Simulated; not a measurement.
# MgZnFe2, PBE: a self-consistent calculation at fixed positions

Program: an electronic-structure code (development build), plane waves with its own PAW datasets. The cell is a known structure type with other elements put in, then strained and with its atoms displaced. It was generated, and needn't be a real material.

## Input

Lengths are in Å, energies in eV and positions fractional. Keys for the starting density, mixing and convergence are left out.

```yaml
crystal:
  lattice:
    - [-0.026582, 2.904127, 2.875798]
    - [2.977961, -0.073652, 2.922868]
    - [2.913081, 2.886316, -0.008772]
  atoms:
    - { symbol: Mg, position: [0.973601, 0.963294, 0.046478] }
    - { symbol: Zn, position: [0.518196, 0.496351, 0.488188] }
    - { symbol: Fe, position: [0.26247, 0.273231, 0.274234] }
    - { symbol: Fe, position: [0.733212, 0.766547, 0.738138] }
kpoints:
  mp_grid: { grid: [5, 5, 5], shift: [0.5, 0.5, 0.0] }
magnetization:
  spin_polarized: false
scf:
  occupations: { method: fermi_dirac }
  lower_state_search: "off"
hamiltonian:
  pseudopotentials: { kind: paw }
  xc: pbe
basis:
  ecutwfc: 420
```

## Result

- Free energy: -14201.4999 eV per cell, -3550.3750 eV per atom (its zero depends on the PAW datasets)
- Energy extrapolated to zero smearing: -14201.3492 eV per cell
- Valence electrons: 54
- k-points at the start of the run: 63
- Spin: not polarised

Electrons near each atom are the smooth valence density's integral over a sphere (radii in Å: Mg 1.40, Zn 1.40, Fe 1.40). The spheres may overlap, only waves up to 11 Å⁻¹ are summed, and the values aren't ionic charges.

| Atom | Electrons |
|---|---|
| Mg 1 | 9.66 |
| Zn 2 | 11.79 |
| Fe 3 | 15.80 |
| Fe 4 | 15.80 |

Long-wave Fourier components of the smooth valence density, as its integral over the cell times exp(-iG·r), in electrons:

| h k l | d, Å | Re | Im |
|---|---|---|---|
| 0 1 0 | 3.456 | -2.21 | 1.61 |
| 1 0 0 | 3.382 | -3.77 | 2.25 |
| 0 0 1 | 3.357 | -4.52 | -2.74 |
| 1 1 1 | 3.343 | 3.96 | 0.12 |
| 0 1 1 | 2.958 | -6.80 | 4.07 |
| 1 0 1 | 2.931 | -6.79 | -0.67 |
| 1 1 0 | 2.903 | -7.45 | 4.48 |
| 1 -1 0 | 2.115 | 29.9 | 1.15 |
| 1 2 1 | 2.085 | 28.3 | -2.62 |
| 0 1 -1 | 2.082 | 28.9 | 1.10 |
| 1 0 -1 | 2.059 | 28.8 | 2.26 |
| 1 1 2 | 2.050 | 28.0 | -3.77 |
| 2 1 1 | 2.043 | 28.0 | -1.50 |
| 0 2 1 | 1.804 | 1.76 | -0.50 |

This state isn't known to be the ground state.
